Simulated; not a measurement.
# HSiGaCa, a composed functional with spin-orbit coupling: a self-consistent calculation at fixed positions

Program: an electronic-structure code (development build), plane waves with its own PAW datasets. The cell is strained, with displaced atoms. It was generated, and needn't be a real material.

## Input

Lengths are in Å, energies in eV and positions fractional. Keys for the starting density, mixing and convergence are left out.

```yaml
crystal:
  lattice:
    - [4.120562, -0.022647, -0.030536]
    - [-2.079894, 3.526856, -0.029175]
    - [-0.035549, -0.059744, 4.716416]
  atoms:
    - { symbol: H, position: [0.706259, 0.290902, 0.932144] }
    - { symbol: Si, position: [0.337952, 0.693488, 0.412282] }
    - { symbol: Ga, position: [0.677914, 0.328476, 0.550077] }
    - { symbol: Ca, position: [0.931552, 0.924195, 0.002874] }
kpoints:
  mp_grid: { grid: [3, 3, 2], shift: [0, 0, 0] }
magnetization:
  noncollinear: true
  spin_orbit: true
scf:
  occupations: { method: methfessel_paxton, width: 0.2065 }
hamiltonian:
  pseudopotentials: { kind: paw_fr }
  xc:
    exchange: pbe
    correlation: pbe
    exx: [{ coeff: 0.285, omega: 0.886 }, { coeff: 0.115 }]
basis:
  ecutwfc: 420
```

## Result

The hybrid ran on the mesh above. Its free energy and density were then corrected to a 5×5×4 mesh, by adding the change that a PBE run showed between the two meshes.

- Free energy: -6253.6521 eV per cell, -1563.4130 eV per atom (its zero depends on the PAW datasets)
- Valence electrons: 28
- k-points at the start of the run: 10
- Spin: spinor wavefunctions, with every site's spin moment under 0.01 μB

Electrons near each atom are the smooth valence density's integral over a sphere (radii in Å: H 0.66, Si 1.40, Ga 1.40, Ca 1.40). The spheres may overlap, only waves up to 11 Å⁻¹ are summed, and the values aren't ionic charges.

| Atom | Electrons |
|---|---|
| H 1 | 0.67 |
| Si 2 | 3.41 |
| Ga 3 | 12.24 |
| Ca 4 | 8.46 |

Long-wave Fourier components of the smooth valence density, as its integral over the cell times exp(-iG·r), in electrons:

| h k l | d, Å | Re | Im |
|---|---|---|---|
| 0 0 1 | 4.715 | -4.22 | 2.31 |
| 1 -1 0 | 3.572 | -1.22 | -7.36 |
| 1 0 0 | 3.537 | 0.30 | 10.9 |
| 0 1 0 | 3.514 | 0.12 | -4.95 |
| 1 0 -1 | 2.865 | 12.0 | -2.97 |
| 0 1 -1 | 2.853 | 5.60 | 9.80 |
| 1 -1 -1 | 2.848 | 7.41 | 7.29 |
| 1 -1 1 | 2.847 | 12.9 | 4.01 |
| 1 0 1 | 2.795 | 5.55 | -5.14 |
| 0 1 1 | 2.784 | 11.7 | 7.16 |
| 0 0 2 | 2.357 | 11.4 | -4.05 |
| 2 -1 0 | 2.060 | 10.8 | -0.16 |
| 1 -2 0 | 2.047 | 10.6 | -3.11 |
| 1 1 0 | 2.027 | 9.69 | 2.60 |

This state isn't known to be the ground state.
